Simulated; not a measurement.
# K4Ag2Sb2, PBE0: a self-consistent calculation at fixed positions

Program: an electronic-structure code (development build), plane waves with its own PAW datasets. The cell is strained, with displaced atoms. It was generated, and needn't be a real material.

## Input

Lengths are in Å, energies in eV and positions fractional. Keys for the starting density, mixing and convergence are left out.

```yaml
crystal:
  lattice:
    - [5.335269, 4.241151, 0.028528]
    - [5.344554, -4.252845, 0.008859]
    - [-0.02249, -0.0149, -6.355689]
  atoms:
    - { symbol: K, position: [0.701113, 0.989418, 0.759444] }
    - { symbol: K, position: [0.31399, 0.9861, 0.284693] }
    - { symbol: K, position: [0.968864, 0.712211, 0.20353] }
    - { symbol: K, position: [0.053865, 0.266611, 0.777262] }
    - { symbol: Ag, position: [0.479616, 0.536518, 0.938569] }
    - { symbol: Ag, position: [0.447271, 0.554712, 0.503507] }
    - { symbol: Sb, position: [0.199255, 0.745132, 0.666445] }
    - { symbol: Sb, position: [0.777001, 0.18902, 0.227458] }
kpoints:
  mp_grid: { grid: [2, 2, 2], shift: [0, 0, 0] }
magnetization:
  spin_polarized: false
scf:
  occupations: { method: fermi_dirac }
hamiltonian:
  pseudopotentials: { kind: paw }
  xc: pbe0
basis:
  ecutwfc: 420
```

## Result

The hybrid ran on the mesh above. Its free energy and density were then corrected to a 3×3×3 mesh, by adding the change that a PBE run showed between the two meshes.

- Free energy: -34318.2774 eV per cell, -4289.7847 eV per atom (its zero depends on the PAW datasets)
- Valence electrons: 104
- k-points at the start of the run: 8
- Spin: not polarised

Electrons near each atom are the smooth valence density's integral over a sphere (radii in Å: K 1.40, Ag 1.40, Sb 1.40). The spheres may overlap, only waves up to 11 Å⁻¹ are summed, and the values aren't ionic charges.

| Atom | Electrons |
|---|---|
| K 1 | 7.84 |
| K 2 | 7.86 |
| K 3 | 7.85 |
| K 4 | 7.83 |
| Ag 5 | 17.98 |
| Ag 6 | 18.37 |
| Sb 7 | 13.55 |
| Sb 8 | 13.05 |

Long-wave Fourier components of the smooth valence density, as the integral over the cell of the density times exp(-iG·r), in electrons:

| h k l | d, Å | Re | Im |
|---|---|---|---|
| 0 1 0 | 6.655 | -15.9 | 11.7 |
| 1 0 0 | 6.641 | -17.7 | -8.08 |
| 0 0 1 | 6.356 | -3.75 | 5.48 |
| 1 1 0 | 5.340 | 46.4 | 4.99 |
| 1 0 -1 | 4.610 | -11.1 | 16.8 |
| 0 1 -1 | 4.598 | 9.56 | 0.99 |
| 0 1 1 | 4.595 | -9.95 | -18.7 |
| 1 0 1 | 4.573 | 15.4 | 7.74 |
| 1 -1 0 | 4.247 | 2.22 | 18.2 |
| 1 1 -1 | 4.103 | -4.76 | -4.26 |
| 1 1 1 | 4.074 | -6.69 | 3.34 |
| 1 -1 -1 | 3.539 | 21.4 | -9.46 |
| 1 -1 1 | 3.523 | -10.1 | 6.80 |
| 0 2 0 | 3.327 | 6.75 | -21.6 |

This state isn't known to be the ground state.
